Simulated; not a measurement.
# Ni9Ce3, a composed functional: a self-consistent calculation at fixed positions

Program: an electronic-structure code (development build), plane waves with its own PAW datasets. The cell is a known structure type with other elements put in, at an estimated volume. It was generated, and needn't be a real material.

## Input

Lengths are in Å, energies in eV and positions fractional. Keys for the starting density, mixing and convergence are left out.

```yaml
crystal:
  lattice:
    - [2.553675, 4.423093, 0.0]
    - [-2.553675, 4.423093, 0.0]
    - [0.0, -2.948729, 8.35455]
  atoms:
    - { symbol: Ni, position: [0.58226, 0.08112, 0.24564] }
    - { symbol: Ni, position: [0.58226, 0.58226, 0.24564] }
    - { symbol: Ni, position: [0.08112, 0.58226, 0.24564] }
    - { symbol: Ni, position: [0.41774, 0.91888, 0.75436] }
    - { symbol: Ni, position: [0.91888, 0.41774, 0.75436] }
    - { symbol: Ni, position: [0.41774, 0.41774, 0.75436] }
    - { symbol: Ce, position: [0.1392, 0.1392, 0.4176] }
    - { symbol: Ce, position: [0.8608, 0.8608, 0.5824] }
    - { symbol: Ni, position: [0.33306, 0.33306, 0.99918] }
    - { symbol: Ni, position: [0.66694, 0.66694, 0.00082] }
    - { symbol: Ni, position: [0.5, 0.5, 0.5] }
    - { symbol: Ce, position: [0.0, 0.0, 0.0] }
kpoints:
  mp_grid: { grid: [4, 4, 2], shift: [0.0, 0.0, 0.5] }
magnetization:
  spin_polarized: false
scf:
  occupations: { method: fermi_dirac, width: 0.0332 }
  lower_state_search: "off"
hamiltonian:
  pseudopotentials: { kind: paw }
  xc: { exchange: { slater: 0.11, rpbe: 0.89 }, correlation: pbe }
basis:
  ecutwfc: 420
```

## Result

- Free energy: -72178.3882 eV per cell, -6014.8657 eV per atom (its zero depends on the PAW datasets)
- Energy extrapolated to zero smearing: -72178.3559 eV per cell
- Valence electrons: 198
- k-points at the start of the run: 10
- Spin: not polarised

Electrons near each atom are the smooth valence density's integral over a sphere (radii in Å: Ni 1.38, Ce 1.40). The spheres may overlap, only waves up to 11 Å⁻¹ are summed, and the values aren't ionic charges.

| Atom | Electrons |
|---|---|
| Ni 1 | 17.72 |
| Ni 2 | 17.72 |
| Ni 3 | 17.72 |
| Ni 4 | 17.72 |
| Ni 5 | 17.72 |
| Ni 6 | 17.72 |
| Ce 7 | 9.49 |
| Ce 8 | 9.49 |
| Ni 9 | 17.67 |
| Ni 10 | 17.67 |
| Ni 11 | 17.66 |
| Ce 12 | 9.37 |

Long-wave Fourier components of the smooth valence density, as the integral over the cell of the density times exp(-iG·r), in electrons:

| h k l | d, Å | Re | Im |
|---|---|---|---|
| 0 0 1 | 8.355 | 12.4 | 0.00 |
| 1 1 -1 | 4.356 | -41.5 | 0.00 |
| 0 1 0 | 4.356 | -41.5 | 0.00 |
| 1 0 0 | 4.356 | -41.5 | 0.00 |
| 0 0 2 | 4.177 | -31.9 | 0.00 |
| 0 1 -1 | 4.171 | -11.8 | 0.00 |
| 1 0 -1 | 4.171 | -11.8 | 0.00 |
| 1 1 0 | 4.171 | -11.8 | 0.00 |
| 0 1 1 | 3.614 | 8.99 | 0.00 |
| 1 0 1 | 3.614 | 8.99 | 0.00 |
| 1 1 -2 | 3.614 | 8.99 | 0.00 |
| 0 1 -2 | 3.317 | -3.06 | 0.00 |
| 1 0 -2 | 3.317 | -3.06 | 0.00 |
| 1 1 1 | 3.317 | -3.07 | 0.00 |

This state isn't known to be the ground state. Spin polarisation was switched off, and a magnetic state may lie much lower.
